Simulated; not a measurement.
# PtF6Zn, a composed functional: a self-consistent calculation at fixed positions

Program: an electronic-structure code (development build), plane waves with its own PAW datasets. The cell is strained, with displaced atoms. It was generated, and needn't be a real material.

## Input

Lengths are in Å, energies in eV and positions fractional. Keys for the starting density, mixing and convergence are left out.

```yaml
crystal:
  lattice:
    - [2.524987, 4.231189, -0.046835]
    - [-2.551283, 4.246371, -0.049048]
    - [0.010812, -2.877061, 4.564904]
  atoms:
    - { symbol: Pt, position: [0.999221, 0.007976, 0.013919] }
    - { symbol: F, position: [0.224704, 0.650333, 0.746713] }
    - { symbol: F, position: [0.860952, 0.241949, 0.750515] }
    - { symbol: F, position: [0.645181, 0.870156, 0.738188] }
    - { symbol: F, position: [0.770113, 0.35426, 0.242467] }
    - { symbol: F, position: [0.133231, 0.769804, 0.261752] }
    - { symbol: F, position: [0.344112, 0.142844, 0.260663] }
    - { symbol: Zn, position: [0.501217, 0.501551, 0.494991] }
kpoints:
  mp_grid: { grid: [5, 4, 4], shift: [0.5, 0.5, 0.0] }
magnetization:
  spin_polarized: false
scf:
  occupations: { method: fermi_dirac }
  lower_state_search: "off"
hamiltonian:
  pseudopotentials: { kind: paw }
  xc: { exchange: r2scan, correlation: pbesol }
basis:
  ecutwfc: 500
```

## Result

- Free energy: -20746.4103 eV per cell, -2593.3013 eV per atom (its zero depends on the PAW datasets)
- Energy extrapolated to zero smearing: -20746.4103 eV per cell
- Valence electrons: 72
- k-points at the start of the run: 40
- Spin: not polarised

Electrons near each atom are the smooth valence density's integral over a sphere (radii in Å: Pt 1.40, F 0.96, Zn 1.40). The spheres may overlap, only waves up to 11 Å⁻¹ are summed, and the values aren't ionic charges.

| Atom | Electrons |
|---|---|
| Pt 1 | 18.33 |
| F 2 | 6.80 |
| F 3 | 6.80 |
| F 4 | 6.85 |
| F 5 | 6.89 |
| F 6 | 6.83 |
| F 7 | 6.90 |
| Zn 8 | 11.92 |

Long-wave Fourier components of the smooth valence density, as the integral over the cell of the density times exp(-iG·r), in electrons:

| h k l | d, Å | Re | Im |
|---|---|---|---|
| 0 0 1 | 4.532 | 2.73 | -1.41 |
| 0 1 0 | 4.143 | 5.39 | -0.80 |
| 1 0 0 | 4.124 | 6.26 | 0.06 |
| 1 1 -1 | 4.072 | 6.75 | 0.54 |
| 0 1 -1 | 3.695 | 27.4 | -0.76 |
| 1 0 -1 | 3.678 | 28.3 | 1.78 |
| 1 1 0 | 3.560 | 27.1 | -0.76 |
| 1 1 -2 | 2.681 | 12.4 | 0.47 |
| 0 1 1 | 2.666 | 10.9 | -1.75 |
| 1 0 1 | 2.663 | 11.6 | -0.22 |
| 1 -1 0 | 2.538 | 3.34 | 0.02 |
| 1 2 -1 | 2.475 | 3.17 | -0.11 |
| 2 1 -1 | 2.462 | 3.64 | -0.05 |
| 0 1 -2 | 2.321 | -0.62 | 1.42 |

This state isn't known to be the ground state.
